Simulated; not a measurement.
# Eu2Ir2Cu2Te6, a composed functional: a self-consistent calculation at fixed positions

Program: an electronic-structure code (development build), plane waves with its own PAW datasets. The cell is a known structure type with other elements put in, then strained and with its atoms displaced. It was generated, and needn't be a real material.

## Input

Lengths are in Å, energies in eV and positions fractional. Keys for the starting density, mixing and convergence are left out.

```yaml
crystal:
  lattice:
    - [4.369125, -0.02659, -0.015429]
    - [2.228802, -7.058073, -0.011662]
    - [0.03995, -0.006143, -11.321895]
  atoms:
    - { symbol: Eu, position: [0.687196, 0.482446, 0.747015] }
    - { symbol: Eu, position: [0.212784, 0.516775, 0.216268] }
    - { symbol: Ir, position: [0.010263, 0.955378, 0.005943] }
    - { symbol: Ir, position: [0.050114, 0.958875, 0.513615] }
    - { symbol: Cu, position: [0.449636, 0.080409, 0.755751] }
    - { symbol: Cu, position: [0.497527, 0.937696, 0.25224] }
    - { symbol: Te, position: [0.100904, 0.85806, 0.760363] }
    - { symbol: Te, position: [0.868411, 0.15647, 0.229092] }
    - { symbol: Te, position: [0.401599, 0.269015, 0.93571] }
    - { symbol: Te, position: [0.670546, 0.711157, 0.430349] }
    - { symbol: Te, position: [0.638354, 0.713156, 0.056971] }
    - { symbol: Te, position: [0.279955, 0.28919, 0.567608] }
kpoints:
  mp_grid: { grid: [4, 3, 2], shift: [0.0, 0.0, 0.0] }
magnetization:
  spin_polarized: false
scf:
  occupations: { method: fermi_dirac }
  lower_state_search: standard
hamiltonian:
  pseudopotentials: { kind: paw }
  xc: { exchange: r2scan, correlation: pbesol }
basis:
  ecutwfc: 500
```

## Result

- Free energy: -96793.4608 eV per cell, -8066.1217 eV per atom (its zero depends on the PAW datasets)
- Energy extrapolated to zero smearing: -96793.2654 eV per cell
- Valence electrons: 202
- k-points at the start of the run: 14
- Spin: not polarised

Electrons near each atom are the smooth valence density's integral over a sphere (radii in Å: Eu 1.40, Ir 1.40, Cu 1.40, Te 1.40). The spheres may overlap, only waves up to 11 Å⁻¹ are summed, and the values aren't ionic charges.

| Atom | Electrons |
|---|---|
| Eu 1 | 14.61 |
| Eu 2 | 14.62 |
| Ir 3 | 15.61 |
| Ir 4 | 15.49 |
| Cu 5 | 18.56 |
| Cu 6 | 18.39 |
| Te 7 | 14.18 |
| Te 8 | 14.14 |
| Te 9 | 14.17 |
| Te 10 | 14.08 |
| Te 11 | 14.17 |
| Te 12 | 14.13 |

Long-wave Fourier components of the smooth valence density, as its integral over the cell times exp(-iG·r), in electrons:

| h k l | d, Å | Re | Im |
|---|---|---|---|
| 0 0 1 | 11.322 | 7.11 | 1.73 |
| 0 1 0 | 7.044 | 37.4 | 5.11 |
| 0 1 1 | 5.984 | 18.0 | 0.53 |
| 0 1 -1 | 5.978 | -16.5 | -1.50 |
| 0 0 2 | 5.661 | -21.9 | -8.68 |
| 0 1 2 | 4.415 | -5.90 | 13.5 |
| 0 1 -2 | 4.410 | 1.21 | 5.49 |
| 1 1 0 | 4.187 | -10.7 | -0.92 |
| 1 0 0 | 4.158 | -16.6 | -8.07 |
| 1 1 1 | 3.937 | 1.93 | 15.5 |
| 1 1 -1 | 3.918 | 11.9 | 3.32 |
| 1 0 1 | 3.911 | 7.06 | 0.20 |
| 1 0 -1 | 3.895 | -19.1 | 8.09 |
| 0 0 3 | 3.774 | -10.3 | -0.50 |

This state isn't known to be the ground state.
